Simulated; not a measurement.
# Ba4Y2, r2SCAN: a self-consistent calculation at fixed positions

Program: an electronic-structure code (development build), plane waves with its own PAW datasets. The cell is a known structure type with other elements put in, at an estimated volume. It was generated, and needn't be a real material.

## Input

Lengths are in Å, energies in eV and positions fractional. Keys for the starting density, mixing and convergence are left out.

```yaml
crystal:
  lattice:
    - [3.457166, 5.981944, 0.0]
    - [3.457166, -5.981944, 0.0]
    - [0.0, 0.0, -7.291477]
  atoms:
    - { symbol: Ba, position: [0.6667, 0.3333, 0.75] }
    - { symbol: Ba, position: [0.3333, 0.6667, 0.25] }
    - { symbol: "Y", position: [0.3333, 0.6667, 0.75] }
    - { symbol: "Y", position: [0.6667, 0.3333, 0.25] }
    - { symbol: Ba, position: [0.0, 0.0, 0.0] }
    - { symbol: Ba, position: [0.0, 0.0, 0.5] }
kpoints:
  mp_grid: { grid: [3, 3, 3], shift: [0.5, 0.5, 0.5] }
magnetization:
  spin_polarized: false
scf:
  occupations: { method: fermi_dirac }
  lower_state_search: "off"
hamiltonian:
  pseudopotentials: { kind: paw }
  xc: r2scan
basis:
  ecutwfc: 500
```

## Result

- Free energy: -31575.1072 eV per cell, -5262.5179 eV per atom (its zero depends on the PAW datasets)
- Energy extrapolated to zero smearing: -31574.9420 eV per cell
- Valence electrons: 62
- k-points at the start of the run: 8
- Spin: not polarised

Electrons near each atom are the smooth valence density's integral over a sphere (radii in Å: Ba 1.40, Y 1.40). The spheres may overlap, only waves up to 11 Å⁻¹ are summed, and the values aren't ionic charges.

| Atom | Electrons |
|---|---|
| Ba 1 | 7.36 |
| Ba 2 | 7.36 |
| Y 3 | 8.68 |
| Y 4 | 8.68 |
| Ba 5 | 7.36 |
| Ba 6 | 7.36 |

Long-wave Fourier components of the smooth valence density, as its integral over the cell times exp(-iG·r), in electrons:

| h k l | d, Å | Re | Im |
|---|---|---|---|
| 0 1 0 | 5.987 | -1.46 | 0.00 |
| 1 0 0 | 5.987 | -1.46 | 0.00 |
| 1 -1 0 | 5.982 | -1.47 | 0.00 |
| 0 1 1 | 4.627 | -2.71 | 0.00 |
| 0 1 -1 | 4.627 | 2.71 | 0.00 |
| 1 0 1 | 4.627 | 2.71 | 0.00 |
| 1 0 -1 | 4.627 | -2.71 | 0.00 |
| 1 -1 1 | 4.625 | -2.70 | 0.00 |
| 1 -1 -1 | 4.625 | 2.70 | 0.00 |
| 0 0 2 | 3.646 | -12.1 | 0.00 |
| 1 1 0 | 3.457 | 28.6 | 0.00 |
| 1 -2 0 | 3.454 | 28.6 | 0.00 |
| 2 -1 0 | 3.454 | 28.6 | 0.00 |
| 0 1 2 | 3.114 | 16.1 | 0.00 |

This state isn't known to be the ground state.
